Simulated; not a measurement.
# Gd2Cs2Cd2Se6, r2SCAN: a self-consistent calculation at fixed positions

Program: an electronic-structure code (development build), plane waves with its own PAW datasets. The cell is disordered. It was generated, and needn't be a real material.

## Input

Lengths are in Å, energies in eV and positions fractional. Keys for the starting density, mixing and convergence are left out.

```yaml
crystal:
  lattice:
    - [7.411119, 0.41427, 0.12209]
    - [-0.370375, 7.555352, -0.136272]
    - [0.169325, -0.959299, 7.47181]
  atoms:
    - { symbol: Gd, position: [0.929961, 0.717044, 7.7e-05] }
    - { symbol: Gd, position: [0.419831, 0.970389, 0.214214] }
    - { symbol: Cs, position: [0.90408, 0.819117, 0.510938] }
    - { symbol: Cs, position: [0.584503, 0.222112, 0.816071] }
    - { symbol: Cd, position: [0.929006, 0.158131, 0.133791] }
    - { symbol: Cd, position: [0.179581, 0.221863, 0.543755] }
    - { symbol: Se, position: [0.367205, 0.812133, 0.577412] }
    - { symbol: Se, position: [0.178488, 0.004491, 0.854682] }
    - { symbol: Se, position: [0.501835, 0.443384, 0.355322] }
    - { symbol: Se, position: [0.144879, 0.36129, 0.918034] }
    - { symbol: Se, position: [0.551973, 0.679474, 0.824576] }
    - { symbol: Se, position: [0.833908, 0.36184, 0.4687] }
kpoints:
  mp_grid: { grid: [3, 3, 3], shift: [0.5, 0.0, 0.5] }
magnetization:
  spin_polarized: false
scf:
  occupations: { method: fermi_dirac }
  lower_state_search: standard
hamiltonian:
  pseudopotentials: { kind: paw }
  xc: r2scan
basis:
  ecutwfc: 500
```

## Result

- Free energy: -79459.9668 eV per cell, -6621.6639 eV per atom (its zero depends on the PAW datasets)
- Energy extrapolated to zero smearing: -79459.8035 eV per cell
- Valence electrons: 190
- k-points at the start of the run: 14
- Spin: not polarised

Electrons near each atom are the smooth valence density's integral over a sphere (radii in Å: Gd 1.40, Cs 1.40, Cd 1.40, Se 1.40). The spheres may overlap, only waves up to 11 Å⁻¹ are summed, and the values aren't ionic charges.

| Atom | Electrons |
|---|---|
| Gd 1 | 15.75 |
| Gd 2 | 15.70 |
| Cs 3 | 6.70 |
| Cs 4 | 6.70 |
| Cd 5 | 18.65 |
| Cd 6 | 18.60 |
| Se 7 | 14.87 |
| Se 8 | 14.97 |
| Se 9 | 14.76 |
| Se 10 | 14.98 |
| Se 11 | 14.90 |
| Se 12 | 14.89 |

Long-wave Fourier components of the smooth valence density, as its integral over the cell times exp(-iG·r), in electrons:

| h k l | d, Å | Re | Im |
|---|---|---|---|
| 0 1 0 | 7.484 | 10.9 | -17.0 |
| 0 0 1 | 7.450 | 1.67 | 7.65 |
| 1 0 0 | 7.420 | 8.78 | -20.3 |
| 0 1 -1 | 5.715 | 28.2 | 15.4 |
| 1 0 1 | 5.346 | 40.3 | 5.19 |
| 1 1 0 | 5.299 | -0.83 | -52.3 |
| 1 -1 0 | 5.239 | 15.1 | 4.22 |
| 1 0 -1 | 5.173 | 3.05 | 3.61 |
| 0 1 1 | 4.931 | -4.72 | 8.80 |
| 1 -1 1 | 4.564 | 6.14 | 17.3 |
| 1 1 -1 | 4.492 | -22.1 | 27.9 |
| 1 1 1 | 4.163 | -0.13 | 4.99 |
| 1 -1 -1 | 4.053 | 8.74 | -9.71 |
| 0 2 0 | 3.742 | -25.7 | 13.1 |

This state isn't known to be the ground state.
